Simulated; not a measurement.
# Ni4H2, PBE: a self-consistent calculation at fixed positions

Program: an electronic-structure code (development build), plane waves with its own PAW datasets. The cell is strained, with displaced atoms. It was generated, and needn't be a real material.

## Input

Lengths are in Å, energies in eV and positions fractional. Keys for the starting density, mixing and convergence are left out.

```yaml
crystal:
  lattice:
    - [3.971588, 2.349316, -0.026651]
    - [-1.275896, 2.266235, 0.021498]
    - [-0.039189, 0.017783, 4.307798]
  atoms:
    - { symbol: Ni, position: [0.30475, 0.974665, 0.836956] }
    - { symbol: Ni, position: [0.848118, 0.429434, 0.813452] }
    - { symbol: Ni, position: [0.182055, 0.507761, 0.253665] }
    - { symbol: Ni, position: [0.635597, 0.990677, 0.247291] }
    - { symbol: H, position: [0.98903, 0.996489, 0.00416] }
    - { symbol: H, position: [0.521956, 0.495628, 0.036414] }
kpoints:
  mp_grid: { grid: [4, 7, 4], shift: [0.5, 0.0, 0.0] }
magnetization:
  spin_polarized: false
scf:
  occupations: { method: fermi_dirac }
  lower_state_search: "off"
hamiltonian:
  pseudopotentials: { kind: paw }
  xc: pbe
basis:
  ecutwfc: 420
```

## Result

- Free energy: -23389.2136 eV per cell, -3898.2023 eV per atom (its zero depends on the PAW datasets)
- Energy extrapolated to zero smearing: -23389.0811 eV per cell
- Valence electrons: 74
- k-points at the start of the run: 56
- Spin: not polarised

Electrons near each atom are the smooth valence density's integral over a sphere (radii in Å: Ni 1.38, H 0.66). The spheres may overlap, only waves up to 11 Å⁻¹ are summed, and the values aren't ionic charges.

| Atom | Electrons |
|---|---|
| Ni 1 | 18.04 |
| Ni 2 | 17.99 |
| Ni 3 | 17.89 |
| Ni 4 | 17.95 |
| H 5 | 0.79 |
| H 6 | 0.77 |

Long-wave Fourier components of the smooth valence density, as its integral over the cell times exp(-iG·r), in electrons:

| h k l | d, Å | Re | Im |
|---|---|---|---|
| 1 0 0 | 4.613 | -0.05 | -4.32 |
| 0 0 1 | 4.307 | 15.6 | -3.67 |
| 1 0 -1 | 3.167 | 1.88 | -8.80 |
| 1 0 1 | 3.130 | -1.01 | 5.17 |
| 0 1 0 | 2.600 | 1.07 | -2.08 |
| 2 0 0 | 2.307 | -21.1 | -2.01 |
| 1 1 0 | 2.286 | -15.5 | -3.81 |
| 1 -1 0 | 2.244 | -26.8 | 3.55 |
| 0 1 1 | 2.242 | 6.55 | -0.75 |
| 0 1 -1 | 2.210 | -1.85 | -1.20 |
| 0 0 2 | 2.154 | -34.1 | 17.7 |
| 2 0 -1 | 2.043 | 28.8 | 9.29 |
| 1 1 1 | 2.027 | 34.9 | -1.67 |
| 2 0 1 | 2.023 | -38.1 | 5.35 |

This state isn't known to be the ground state.
